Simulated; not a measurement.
# LuBi2Mg2, PBE: a self-consistent calculation at fixed positions

Program: an electronic-structure code (development build), plane waves with its own PAW datasets. The cell is a known structure type with other elements put in, then strained and with its atoms displaced. It was generated, and needn't be a real material.

## Input

Lengths are in Å, energies in eV and positions fractional. Keys for the starting density, mixing and convergence are left out.

```yaml
crystal:
  lattice:
    - [2.368021, 4.105661, 0.00902]
    - [-2.376286, 4.110433, -0.01089]
    - [0.032211, -0.001746, 7.630135]
  atoms:
    - { symbol: Lu, position: [0.995878, 0.041636, 0.985018] }
    - { symbol: Bi, position: [0.675478, 0.64762, 0.266057] }
    - { symbol: Bi, position: [0.327164, 0.365863, 0.76257] }
    - { symbol: Mg, position: [0.636997, 0.660568, 0.657942] }
    - { symbol: Mg, position: [0.348255, 0.316418, 0.379752] }
kpoints:
  mp_grid: { grid: [5, 5, 3], shift: [0.0, 0.0, 0.0] }
magnetization:
  spin_polarized: false
scf:
  occupations: { method: fermi_dirac }
  lower_state_search: "off"
hamiltonian:
  pseudopotentials: { kind: paw }
  xc: pbe
basis:
  ecutwfc: 420
```

## Result

- Free energy: -43374.2613 eV per cell, -8674.8523 eV per atom (its zero depends on the PAW datasets)
- Energy extrapolated to zero smearing: -43374.2257 eV per cell
- Valence electrons: 75
- k-points at the start of the run: 38
- Spin: not polarised

Electrons near each atom are the smooth valence density's integral over a sphere (radii in Å: Lu 1.40, Bi 1.40, Mg 1.40). The spheres may overlap, only waves up to 11 Å⁻¹ are summed, and the values aren't ionic charges.

| Atom | Electrons |
|---|---|
| Lu 1 | 22.68 |
| Bi 2 | 13.01 |
| Bi 3 | 13.08 |
| Mg 4 | 8.96 |
| Mg 5 | 8.90 |

Long-wave Fourier components of the smooth valence density, as its integral over the cell times exp(-iG·r), in electrons:

| h k l | d, Å | Re | Im |
|---|---|---|---|
| 0 0 1 | 7.630 | 11.0 | 3.59 |
| 0 1 0 | 4.112 | -1.56 | -5.11 |
| 1 1 0 | 4.108 | 4.61 | -5.02 |
| 1 0 0 | 4.105 | 0.43 | 0.15 |
| 0 0 2 | 3.815 | -3.32 | 7.84 |
| 0 1 -1 | 3.631 | 17.7 | -4.45 |
| 1 0 1 | 3.626 | 32.4 | 0.84 |
| 1 1 -1 | 3.618 | 28.7 | -7.05 |
| 1 1 1 | 3.616 | 16.1 | -0.21 |
| 0 1 1 | 3.608 | 27.5 | -4.82 |
| 1 0 -1 | 3.604 | 17.1 | -0.15 |
| 0 1 -2 | 2.807 | 14.0 | -9.14 |
| 1 0 2 | 2.804 | 34.2 | 0.03 |
| 1 1 -2 | 2.796 | 32.8 | -1.40 |

This state isn't known to be the ground state.
